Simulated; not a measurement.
# SH2, PBEsol: a self-consistent calculation at fixed positions

Program: an electronic-structure code (development build), plane waves with its own PAW datasets. The system is an isolated atom, molecule or cluster in a periodic box.

## Input

Lengths are in Å, energies in eV and positions fractional. Keys for the starting density, mixing and convergence are left out.

```yaml
crystal:
  lattice:
    - [13.221504, 0.0, 0.0]
    - [0.0, 12.263667, 0.0]
    - [0.0, 0.0, 12.899875]
  atoms:
    - { symbol: S, position: [0.54086256, 0.474442023, 0.542591526] }
    - { symbol: H, position: [0.440070893, 0.504833155, 0.548956943] }
    - { symbol: H, position: [0.559929107, 0.525557977, 0.451043057] }
kpoints:
  mp_grid: { grid: [1, 1, 1], shift: [0.0, 0.0, 0.0] }
magnetization:
  spin_polarized: false
scf:
  occupations: { method: cold, width: 0.0328 }
  lower_state_search: "off"
hamiltonian:
  pseudopotentials: { kind: paw }
  xc: pbesol
basis:
  ecutwfc: 420
```

## Result

- Free energy: -916.3447 eV per cell, -305.4482 eV per atom (its zero depends on the PAW datasets)
- Energy extrapolated to zero smearing: -916.3447 eV per cell
- Valence electrons: 8
- k-points at the start of the run: 1
- Spin: not polarised

Electrons near each atom are the smooth valence density's integral over a sphere (radii in Å: S 1.32, H 0.66). The spheres may overlap, only waves up to 11 Å⁻¹ are summed, and the values aren't ionic charges.

| Atom | Electrons |
|---|---|
| S 1 | 5.56 |
| H 2 | 0.71 |
| H 3 | 0.73 |

Long-wave Fourier components of the smooth valence density, as its integral over the cell times exp(-iG·r), in electrons:

| h k l | d, Å | Re | Im |
|---|---|---|---|
| 1 0 0 | 13.222 | -7.38 | 1.51 |
| 0 0 1 | 12.900 | -7.38 | 1.57 |
| 0 1 0 | 12.264 | -7.51 | -0.78 |
| 1 0 1 | 9.233 | 6.59 | -2.83 |
| 1 0 -1 | 9.233 | 7.04 | 0.06 |
| 1 1 0 | 8.991 | 7.11 | -0.68 |
| 1 -1 0 | 8.991 | 6.77 | -2.13 |
| 0 1 1 | 8.888 | 7.15 | -0.75 |
| 0 1 -1 | 8.888 | 6.70 | 2.19 |
| 1 1 1 | 7.376 | -6.56 | 2.03 |
| 1 1 -1 | 7.376 | -6.56 | -0.80 |
| 1 -1 1 | 7.376 | -5.83 | 3.25 |
| 1 -1 -1 | 7.376 | -6.66 | 0.67 |
| 2 0 0 | 6.611 | 5.77 | -2.56 |

This state isn't known to be the ground state.
